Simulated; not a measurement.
# Ag12S4I4F, a composed functional: a self-consistent calculation at fixed positions

Program: an electronic-structure code (development build), plane waves with its own PAW datasets. The cell is a crystal's, with a point defect. It was generated, and needn't be a real material.

## Input

Lengths are in Å, energies in eV and positions fractional. Keys for the starting density, mixing and convergence are left out.

```yaml
crystal:
  lattice:
    - [4.748944, 4.754981, -4.731482]
    - [-4.73807, 4.757809, 4.745184]
    - [4.758425, 0.012288, 4.753251]
  atoms:
    - { symbol: Ag, position: [0.363846, 0.129666, 0.248608] }
    - { symbol: Ag, position: [0.891399, 0.644989, 0.251517] }
    - { symbol: Ag, position: [0.107238, 0.362106, 0.761474] }
    - { symbol: Ag, position: [0.628255, 0.873797, 0.76819] }
    - { symbol: Ag, position: [0.375352, 0.121414, 0.759188] }
    - { symbol: Ag, position: [0.879152, 0.635167, 0.742128] }
    - { symbol: Ag, position: [0.125419, 0.360984, 0.233976] }
    - { symbol: Ag, position: [0.633148, 0.877421, 0.259928] }
    - { symbol: Ag, position: [0.977766, 0.99308, 0.522007] }
    - { symbol: Ag, position: [0.506087, 0.501056, 0.494403] }
    - { symbol: Ag, position: [0.742043, 0.241623, 0.00479] }
    - { symbol: Ag, position: [0.2672, 0.759114, 0.025831] }
    - { symbol: S, position: [0.238009, 0.249865, 0.509209] }
    - { symbol: S, position: [0.762233, 0.752691, 0.495024] }
    - { symbol: S, position: [0.50446, 0.990675, 0.996197] }
    - { symbol: S, position: [0.972421, 0.498041, 0.009312] }
    - { symbol: I, position: [0.004206, 0.008545, 0.00591] }
    - { symbol: I, position: [0.499813, 0.486038, 0.992169] }
    - { symbol: I, position: [0.731871, 0.25043, 0.477156] }
    - { symbol: I, position: [0.25485, 0.759232, 0.513013] }
    - { symbol: F, position: [0.145462, 0.894487, 0.252285] }
kpoints:
  mp_grid: { grid: [3, 3, 3], shift: [0.5, 0.5, 0.5] }
magnetization:
  spin_polarized: false
scf:
  occupations: { method: fermi_dirac }
  lower_state_search: "off"
hamiltonian:
  pseudopotentials: { kind: paw }
  xc: { exchange: r2scan, correlation: pbe }
basis:
  ecutwfc: 500
```

## Result

- Free energy: -125784.9264 eV per cell, -5989.7584 eV per atom (its zero depends on the PAW datasets)
- Energy extrapolated to zero smearing: -125784.8312 eV per cell
- Valence electrons: 327
- k-points at the start of the run: 14
- Spin: not polarised

Electrons near each atom are the smooth valence density's integral over a sphere (radii in Å: Ag 1.40, S 1.32, I 1.40, F 0.96). The spheres may overlap, only waves up to 11 Å⁻¹ are summed, and the values aren't ionic charges.

| Atom | Electrons |
|---|---|
| Ag 1 | 18.11 |
| Ag 2 | 18.28 |
| Ag 3 | 18.07 |
| Ag 4 | 18.15 |
| Ag 5 | 18.08 |
| Ag 6 | 18.16 |
| Ag 7 | 18.06 |
| Ag 8 | 18.13 |
| Ag 9 | 18.23 |
| Ag 10 | 18.03 |
| Ag 11 | 18.18 |
| Ag 12 | 18.12 |
| S 13 | 5.73 |
| S 14 | 6.02 |
| S 15 | 5.97 |
| S 16 | 5.78 |
| I 17 | 15.11 |
| I 18 | 15.11 |
| I 19 | 15.12 |
| I 20 | 15.10 |
| F 21 | 6.79 |

Long-wave Fourier components of the smooth valence density, as the integral over the cell of the density times exp(-iG·r), in electrons:

| h k l | d, Å | Re | Im |
|---|---|---|---|
| 0 1 0 | 7.760 | 12.9 | 3.09 |
| 1 0 0 | 7.757 | 4.25 | -1.78 |
| 0 0 1 | 6.726 | 4.00 | -9.07 |
| 1 -1 0 | 6.705 | 4.44 | -7.98 |
| 1 0 1 | 5.091 | -7.71 | -7.42 |
| 0 1 1 | 5.088 | 4.29 | -9.68 |
| 0 1 -1 | 5.077 | -1.84 | -2.13 |
| 1 0 -1 | 5.073 | 5.51 | -1.58 |
| 1 1 0 | 4.756 | -20.5 | 0.09 |
| 1 -1 1 | 4.751 | -33.2 | 6.26 |
| 1 -1 -1 | 4.746 | -19.8 | 1.96 |
| 1 -2 0 | 4.046 | -7.98 | 0.90 |
| 2 -1 0 | 4.045 | -2.05 | -0.11 |
| 1 1 1 | 3.890 | -1.36 | -12.1 |

This state isn't known to be the ground state.
